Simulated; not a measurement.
# LaMnZr2F11, r2SCAN: a self-consistent calculation at fixed positions

Program: an electronic-structure code (development build), plane waves with its own PAW datasets. The cell is a slab in vacuum. It was generated, and needn't be a real material.

## Input

Lengths are in Å, energies in eV and positions fractional. Keys for the starting density, mixing and convergence are left out.

```yaml
crystal:
  lattice:
    - [5.886983, 0.0, 0.0]
    - [1.717056, -5.608223, 0.0]
    - [0.0, 0.0, 23.57597289]
  atoms:
    - { symbol: La, position: [0.139408, 0.065493, 0.42592] }
    - { symbol: Mn, position: [0.299013, 0.299579, 0.58481047] }
    - { symbol: Zr, position: [0.500222, 0.527594, 0.36053655] }
    - { symbol: Zr, position: [0.685727, 0.708949, 0.50007991] }
    - { symbol: F, position: [0.790733, 0.791433, 0.5789718] }
    - { symbol: F, position: [0.72916, 0.437406, 0.42611355] }
    - { symbol: F, position: [0.445722, 0.787506, 0.42876062] }
    - { symbol: F, position: [0.503637, 0.508418, 0.52796577] }
    - { symbol: F, position: [0.098167, 0.10654, 0.62323645] }
    - { symbol: F, position: [0.31742, 0.305325, 0.39157305] }
    - { symbol: F, position: [0.867985, 0.884645, 0.46280399] }
    - { symbol: F, position: [0.172945, 0.594096, 0.63946345] }
    - { symbol: F, position: [0.981679, 0.417191, 0.52651615] }
    - { symbol: F, position: [0.423026, 0.984267, 0.52170788] }
    - { symbol: F, position: [0.589908, 0.167532, 0.63839932] }
kpoints:
  mp_grid: { grid: [3, 3, 1], shift: [0.0, 0.5, 0.0] }
magnetization:
  spin_polarized: false
scf:
  occupations: { method: fermi_dirac }
  lower_state_search: "off"
hamiltonian:
  pseudopotentials: { kind: paw }
  xc: r2scan
efield:
  axis: 3
  dipole_correction: true
  amplitude: -0.125
basis:
  ecutwfc: 500
```

## Result

- Free energy: -27469.4834 eV per cell, -1831.2989 eV per atom (its zero depends on the PAW datasets)
- Energy extrapolated to zero smearing: -27469.1999 eV per cell
- Valence electrons: 127
- k-points at the start of the run: 5
- Spin: not polarised

Electrons near each atom are the smooth valence density's integral over a sphere (radii in Å: La 1.40, Mn 1.40, Zr 1.40, F 0.96). The spheres may overlap, only waves up to 11 Å⁻¹ are summed, and the values aren't ionic charges.

| Atom | Electrons |
|---|---|
| La 1 | 8.31 |
| Mn 2 | 13.80 |
| Zr 3 | 10.09 |
| Zr 4 | 10.62 |
| F 5 | 6.65 |
| F 6 | 6.80 |
| F 7 | 6.89 |
| F 8 | 6.77 |
| F 9 | 6.52 |
| F 10 | 6.80 |
| F 11 | 6.84 |
| F 12 | 6.50 |
| F 13 | 6.71 |
| F 14 | 6.78 |
| F 15 | 6.51 |

Long-wave Fourier components of the smooth valence density, as its integral over the cell times exp(-iG·r), in electrons:

| h k l | d, Å | Re | Im |
|---|---|---|---|
| 0 0 1 | 23.576 | -107 | 4.05 |
| 0 0 2 | 11.788 | 59.0 | -5.92 |
| 0 0 3 | 7.859 | -9.05 | 4.23 |
| 0 0 4 | 5.894 | -20.2 | 0.08 |
| 1 0 0 | 5.629 | -18.2 | -8.40 |
| 0 1 0 | 5.608 | -11.2 | -4.82 |
| 1 0 1 | 5.475 | 19.1 | 12.5 |
| 1 0 -1 | 5.475 | 9.95 | -4.10 |
| 0 1 1 | 5.456 | 14.7 | 6.90 |
| 0 1 -1 | 5.456 | 1.49 | -4.17 |
| 1 0 2 | 5.080 | -13.1 | -4.09 |
| 1 0 -2 | 5.080 | 0.88 | 16.4 |
| 0 1 2 | 5.064 | -11.4 | 1.71 |
| 0 1 -2 | 5.064 | 8.92 | 12.6 |

This state isn't known to be the ground state.
